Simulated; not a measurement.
# Sb2Na6, a composed functional: a self-consistent calculation at fixed positions

Program: an electronic-structure code (development build), plane waves with its own PAW datasets. The cell is strained, with displaced atoms. It was generated, and needn't be a real material.

## Input

Lengths are in Å, energies in eV and positions fractional. Keys for the starting density, mixing and convergence are left out.

```yaml
crystal:
  lattice:
    - [5.393747, 0.024485, 0.010542]
    - [-2.675669, 4.668776, 0.026814]
    - [0.018694, 0.065699, 9.556036]
  atoms:
    - { symbol: Sb, position: [0.343519, 0.642185, 0.25626] }
    - { symbol: Sb, position: [0.714641, 0.316322, 0.745258] }
    - { symbol: Na, position: [0.990655, 0.991386, 0.245142] }
    - { symbol: Na, position: [0.003358, 0.020889, 0.770442] }
    - { symbol: Na, position: [0.314075, 0.669437, 0.577056] }
    - { symbol: Na, position: [0.64276, 0.31757, 0.084324] }
    - { symbol: Na, position: [0.336655, 0.679054, 0.923194] }
    - { symbol: Na, position: [0.67555, 0.332632, 0.410495] }
kpoints:
  mp_grid: { grid: [3, 3, 1], shift: [0, 0, 0] }
magnetization:
  spin_polarized: false
scf:
  occupations: { method: gaussian, width: 0.017 }
hamiltonian:
  pseudopotentials: { kind: paw }
  xc: { exchange: pbesol, correlation: pbesol, exx: { coeff: 0.283 } }
basis:
  ecutwfc: 420
```

## Result

The hybrid ran on the mesh above. Its free energy and density were then corrected to a 4×4×2 mesh, by adding the change that a PBEsol run showed between the two meshes.

- Free energy: -21754.6807 eV per cell, -2719.3351 eV per atom (its zero depends on the PAW datasets)
- Valence electrons: 84
- k-points at the start of the run: 5
- Spin: not polarised

Electrons near each atom are the smooth valence density's integral over a sphere (radii in Å: Sb 1.40, Na 1.40). The spheres may overlap, only waves up to 11 Å⁻¹ are summed, and the values aren't ionic charges.

| Atom | Electrons |
|---|---|
| Sb 1 | 13.14 |
| Sb 2 | 13.14 |
| Na 3 | 8.28 |
| Na 4 | 8.32 |
| Na 5 | 8.23 |
| Na 6 | 8.22 |
| Na 7 | 8.23 |
| Na 8 | 8.23 |

Long-wave Fourier components of the smooth valence density, as its integral over the cell times exp(-iG·r), in electrons:

| h k l | d, Å | Re | Im |
|---|---|---|---|
| 0 0 1 | 9.555 | 0.52 | -0.96 |
| 0 0 2 | 4.778 | -23.6 | 1.93 |
| 1 0 0 | 4.692 | -9.24 | 1.26 |
| 0 1 0 | 4.681 | -11.2 | -2.24 |
| 1 -1 0 | 4.655 | -14.6 | 4.45 |
| 1 0 1 | 4.229 | -7.84 | 4.61 |
| 0 1 1 | 4.226 | 10.0 | 2.41 |
| 1 0 -1 | 4.195 | 6.75 | -4.87 |
| 1 -1 -1 | 4.191 | -1.95 | 5.65 |
| 0 1 -1 | 4.181 | -5.11 | -3.10 |
| 1 -1 1 | 4.179 | 6.98 | -6.17 |
| 0 1 2 | 3.367 | -11.2 | 3.90 |
| 1 0 2 | 3.365 | -13.2 | -2.03 |
| 1 -1 -2 | 3.340 | -9.07 | -4.53 |

This state isn't known to be the ground state.
